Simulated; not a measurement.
# O8Yb2P2, PBE: a self-consistent calculation at fixed positions

Program: an electronic-structure code (development build), plane waves with its own PAW datasets. The cell is strained, with displaced atoms. It was generated, and needn't be a real material.

## Input

Lengths are in Å, energies in eV and positions fractional. Keys for the starting density, mixing and convergence are left out.

```yaml
crystal:
  lattice:
    - [-3.497559, 3.381532, 2.931069]
    - [3.549347, -3.49053, 3.114389]
    - [3.466452, 3.459423, -3.055344]
  atoms:
    - { symbol: O, position: [0.728186, 0.790416, 0.946261] }
    - { symbol: O, position: [0.794266, 0.366939, 0.073999] }
    - { symbol: O, position: [0.345516, 0.787666, 0.56646] }
    - { symbol: O, position: [0.779019, 0.720888, 0.437945] }
    - { symbol: O, position: [0.281232, 0.211516, 0.079616] }
    - { symbol: O, position: [0.224464, 0.279423, 0.55051] }
    - { symbol: O, position: [0.657194, 0.217855, 0.445231] }
    - { symbol: O, position: [0.198014, 0.646764, 0.941131] }
    - { symbol: Yb, position: [0.851244, 0.101999, 0.723775] }
    - { symbol: Yb, position: [0.127952, 0.89079, 0.265222] }
    - { symbol: P, position: [0.619403, 0.357406, 0.261174] }
    - { symbol: P, position: [0.364249, 0.629517, 0.752913] }
kpoints:
  mp_grid: { grid: [4, 4, 4], shift: [0.0, 0.0, 0.0] }
magnetization:
  spin_polarized: false
scf:
  occupations: { method: gaussian, width: 0.032 }
  lower_state_search: "off"
hamiltonian:
  pseudopotentials: { kind: paw }
  xc: pbe
basis:
  ecutwfc: 420
```

## Result

- Free energy: -33651.0943 eV per cell, -2804.2579 eV per atom (its zero depends on the PAW datasets)
- Energy extrapolated to zero smearing: -33651.0820 eV per cell
- Valence electrons: 106
- k-points at the start of the run: 36
- Spin: not polarised

Electrons near each atom are the smooth valence density's integral over a sphere (radii in Å: O 0.95, Yb 1.40, P 1.39). The spheres may overlap, only waves up to 11 Å⁻¹ are summed, and the values aren't ionic charges.

| Atom | Electrons |
|---|---|
| O 1 | 5.79 |
| O 2 | 5.76 |
| O 3 | 5.85 |
| O 4 | 5.76 |
| O 5 | 5.89 |
| O 6 | 5.76 |
| O 7 | 5.95 |
| O 8 | 5.77 |
| Yb 9 | 22.09 |
| Yb 10 | 22.18 |
| P 11 | 8.47 |
| P 12 | 7.67 |

Long-wave Fourier components of the smooth valence density, as its integral over the cell times exp(-iG·r), in electrons:

| h k l | d, Å | Re | Im |
|---|---|---|---|
| 1 -1 0 | 4.917 | 1.04 | -1.07 |
| 0 0 1 | 4.876 | -5.76 | -1.48 |
| 0 1 0 | 4.616 | 23.5 | 0.79 |
| 0 1 -1 | 4.611 | -20.1 | 1.25 |
| 1 0 -1 | 4.540 | 20.8 | 0.83 |
| 1 0 0 | 4.449 | 18.5 | 1.63 |
| 1 -1 -1 | 3.507 | 44.2 | 1.07 |
| 1 -1 1 | 3.419 | -44.3 | -3.91 |
| 1 1 -1 | 3.021 | 2.16 | -0.56 |
| 1 -2 0 | 2.817 | -6.58 | 0.37 |
| 1 -2 1 | 2.792 | -11.3 | -1.68 |
| 1 0 -2 | 2.767 | -14.9 | 0.08 |
| 0 1 1 | 2.763 | 4.42 | 2.15 |
| 0 1 -2 | 2.760 | -8.70 | 1.76 |

This state isn't known to be the ground state.
